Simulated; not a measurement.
# HSiGaCa, PBE: a self-consistent calculation at fixed positions

Program: an electronic-structure code (development build), plane waves with its own PAW datasets. The cell matches entry 4124017 of the Crystallography Open Database, at 0.994 times its volume per atom.

## Input

Lengths are in Å, energies in eV and positions fractional. Keys for the starting density, mixing and convergence are left out.

```yaml
crystal:
  lattice:
    - [4.082997, 0.0, 0.0]
    - [-2.041499, 3.535983, 0.0]
    - [0.0, 0.0, 4.753367]
  atoms:
    - { symbol: H, position: [0.6667, 0.3333, 0.925] }
    - { symbol: Si, position: [0.3333, 0.6667, 0.4337] }
    - { symbol: Ga, position: [0.6667, 0.3333, 0.5568] }
    - { symbol: Ca, position: [0.0, 0.0, 0.0] }
kpoints:
  mp_grid: { grid: [5, 5, 4], shift: [0.0, 0.0, 0.5] }
magnetization:
  spin_polarized: false
scf:
  occupations: { method: fermi_dirac }
  lower_state_search: "off"
hamiltonian:
  pseudopotentials: { kind: paw }
  xc: pbe
basis:
  ecutwfc: 420
```

## Result

- Free energy: -6253.0214 eV per cell, -1563.2553 eV per atom (its zero depends on the PAW datasets)
- Energy extrapolated to zero smearing: -6253.0197 eV per cell
- Valence electrons: 28
- k-points at the start of the run: 30
- Spin: not polarised

Electrons near each atom are the smooth valence density's integral over a sphere (radii in Å: H 0.66, Si 1.40, Ga 1.40, Ca 1.40). The spheres may overlap, only waves up to 11 Å⁻¹ are summed, and the values aren't ionic charges.

| Atom | Electrons |
|---|---|
| H 1 | 0.68 |
| Si 2 | 3.38 |
| Ga 3 | 12.29 |
| Ca 4 | 8.46 |

Long-wave Fourier components of the smooth valence density, as its integral over the cell times exp(-iG·r), in electrons:

| h k l | d, Å | Re | Im |
|---|---|---|---|
| 0 0 1 | 4.753 | -4.25 | 3.21 |
| 0 1 0 | 3.536 | 0.13 | -7.77 |
| 1 0 0 | 3.536 | 0.13 | 7.77 |
| 1 -1 0 | 3.536 | 0.12 | -7.76 |
| 0 1 1 | 2.837 | 12.8 | 4.41 |
| 0 1 -1 | 2.837 | 6.28 | 7.40 |
| 1 0 1 | 2.837 | 6.28 | -7.40 |
| 1 0 -1 | 2.837 | 12.8 | -4.41 |
| 1 -1 1 | 2.837 | 12.8 | 4.40 |
| 1 -1 -1 | 2.837 | 6.29 | 7.40 |
| 0 0 2 | 2.377 | 11.1 | -4.43 |
| 1 1 0 | 2.042 | 11.2 | 0.00 |
| 1 -2 0 | 2.042 | 11.2 | 0.00 |
| 2 -1 0 | 2.042 | 11.2 | 0.00 |

This state isn't known to be the ground state.
